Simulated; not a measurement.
# Rh2Ce, r2SCAN +U: a self-consistent calculation at fixed positions

Program: an electronic-structure code (development build), plane waves with its own PAW datasets. The cell is a known structure type with other elements put in, at an estimated volume. It was generated, and needn't be a real material.

## Input

Lengths are in Å, energies in eV and positions fractional. Keys for the starting density, mixing and convergence are left out.

```yaml
crystal:
  lattice:
    - [0.0, 4.14026, 0.0]
    - [4.14026, 0.0, 0.0]
    - [2.07013, 2.07013, -4.924778]
  atoms:
    - { symbol: Rh, position: [0.75, 0.25, 0.5] }
    - { symbol: Rh, position: [0.25, 0.75, 0.5] }
    - { symbol: Ce, position: [0.0, 0.0, 0.0] }
kpoints:
  mp_grid: { grid: [5, 5, 4], shift: [0.5, 0.5, 0.0] }
magnetization:
  spin_polarized: false
scf:
  occupations: { method: fermi_dirac, width: 0.0404 }
hamiltonian:
  pseudopotentials: { kind: paw }
  xc: r2scan
  hubbard:
    projectors: all-electron-ortho-atomic
    sites:
      - { species: Ce, l: f, u_eff: 2.52 }
      - { species: Rh, l: d, u_eff: 2.9 }
basis:
  ecutwfc: 500
```

## Result

- Free energy: -19414.5714 eV per cell, -6471.5238 eV per atom (its zero depends on the PAW datasets)
- Energy extrapolated to zero smearing: -19414.5524 eV per cell
- Valence electrons: 46
- k-points at the start of the run: 33
- Spin: not polarised

Electrons near each atom are the smooth valence density's integral over a sphere (radii in Å: Rh 1.40, Ce 1.40). The spheres may overlap, only waves up to 11 Å⁻¹ are summed, and the values aren't ionic charges.

| Atom | Electrons |
|---|---|
| Rh 1 | 16.06 |
| Rh 2 | 16.06 |
| Ce 3 | 9.12 |

Eigenvalues of the Hubbard occupation matrices (for one spin):

- Rh 1 4d: 0.79 0.81 0.86 0.91 0.91
- Rh 2 4d: 0.79 0.81 0.86 0.91 0.91
- Ce 3 4f: 0.01 0.01 0.01 0.01 0.03 0.03 0.42

Long-wave Fourier components of the smooth valence density, as its integral over the cell times exp(-iG·r), in electrons:

| h k l | d, Å | Re | Im |
|---|---|---|---|
| 0 0 1 | 4.925 | -20.8 | 0.00 |
| 0 1 0 | 3.817 | 6.27 | 0.00 |
| 0 1 1 | 3.817 | 6.27 | 0.00 |
| 1 0 0 | 3.817 | 6.27 | 0.00 |
| 1 0 1 | 3.817 | 6.27 | 0.00 |
| 1 1 1 | 2.928 | -16.7 | 0.00 |
| 1 -1 0 | 2.928 | -16.7 | 0.00 |
| 0 1 2 | 2.572 | 3.34 | 0.00 |
| 0 1 -1 | 2.572 | 3.34 | 0.00 |
| 1 0 2 | 2.572 | 3.34 | 0.00 |
| 1 0 -1 | 2.572 | 3.34 | 0.00 |
| 1 1 0 | 2.517 | 21.4 | 0.00 |
| 1 1 2 | 2.517 | 21.4 | 0.00 |
| 1 -1 1 | 2.517 | 21.4 | 0.00 |

This state isn't known to be the ground state.
